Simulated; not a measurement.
# Ru8B4, PBE: a self-consistent calculation at fixed positions

Program: an electronic-structure code (development build), plane waves with its own PAW datasets. The cell is a known structure type with other elements put in, then strained and with its atoms displaced. It was generated, and needn't be a real material.

## Input

Lengths are in Å, energies in eV and positions fractional. Keys for the starting density, mixing and convergence are left out.

```yaml
crystal:
  lattice:
    - [5.350234, -0.008443, -0.006461]
    - [-0.0062, 3.911021, 0.006248]
    - [-0.008868, 0.01168, 7.356825]
  atoms:
    - { symbol: Ru, position: [0.148154, 0.222806, 0.570368] }
    - { symbol: Ru, position: [0.371564, 0.792686, 0.079758] }
    - { symbol: Ru, position: [0.702721, 0.224247, 0.892742] }
    - { symbol: Ru, position: [0.812027, 0.763773, 0.427392] }
    - { symbol: Ru, position: [0.049862, 0.211258, 0.192435] }
    - { symbol: Ru, position: [0.463555, 0.693045, 0.719826] }
    - { symbol: Ru, position: [0.471935, 0.237549, 0.272167] }
    - { symbol: Ru, position: [0.972377, 0.73676, 0.808127] }
    - { symbol: B, position: [0.753194, 0.232143, 0.572276] }
    - { symbol: B, position: [0.775524, 0.726089, 0.112679] }
    - { symbol: B, position: [0.2276, 0.235774, 0.87994] }
    - { symbol: B, position: [0.26958, 0.753813, 0.415364] }
kpoints:
  mp_grid: { grid: [4, 5, 3], shift: [0.5, 0.5, 0.0] }
magnetization:
  spin_polarized: false
scf:
  occupations: { method: fermi_dirac }
  lower_state_search: "off"
hamiltonian:
  pseudopotentials: { kind: paw }
  xc: pbe
basis:
  ecutwfc: 420
```

## Result

- Free energy: -47648.4963 eV per cell, -3970.7080 eV per atom (its zero depends on the PAW datasets)
- Energy extrapolated to zero smearing: -47648.2817 eV per cell
- Valence electrons: 140
- k-points at the start of the run: 30
- Spin: not polarised

Electrons near each atom are the smooth valence density's integral over a sphere (radii in Å: Ru 1.40, B 1.15). The spheres may overlap, only waves up to 11 Å⁻¹ are summed, and the values aren't ionic charges.

| Atom | Electrons |
|---|---|
| Ru 1 | 15.33 |
| Ru 2 | 15.45 |
| Ru 3 | 15.25 |
| Ru 4 | 15.20 |
| Ru 5 | 15.23 |
| Ru 6 | 15.13 |
| Ru 7 | 15.40 |
| Ru 8 | 15.23 |
| B 9 | 2.77 |
| B 10 | 2.62 |
| B 11 | 2.60 |
| B 12 | 2.59 |

Long-wave Fourier components of the smooth valence density, as its integral over the cell times exp(-iG·r), in electrons:

| h k l | d, Å | Re | Im |
|---|---|---|---|
| 0 0 1 | 7.357 | 2.76 | 1.70 |
| 1 0 0 | 5.350 | 0.09 | -2.40 |
| 1 0 -1 | 4.332 | -1.60 | -3.34 |
| 1 0 1 | 4.322 | -14.7 | 3.94 |
| 0 1 0 | 3.911 | 6.86 | -0.54 |
| 0 0 2 | 3.678 | -13.2 | 0.80 |
| 0 1 1 | 3.458 | -13.5 | -6.85 |
| 0 1 -1 | 3.449 | 18.0 | 8.07 |
| 1 -1 0 | 3.162 | 8.27 | 3.44 |
| 1 1 0 | 3.153 | -1.94 | -6.20 |
| 1 0 -2 | 3.034 | 32.4 | 1.61 |
| 1 0 2 | 3.028 | -21.1 | 6.16 |
| 1 -1 -1 | 2.909 | -21.6 | 5.73 |
| 1 -1 1 | 2.901 | -26.8 | -5.51 |

This state isn't known to be the ground state.
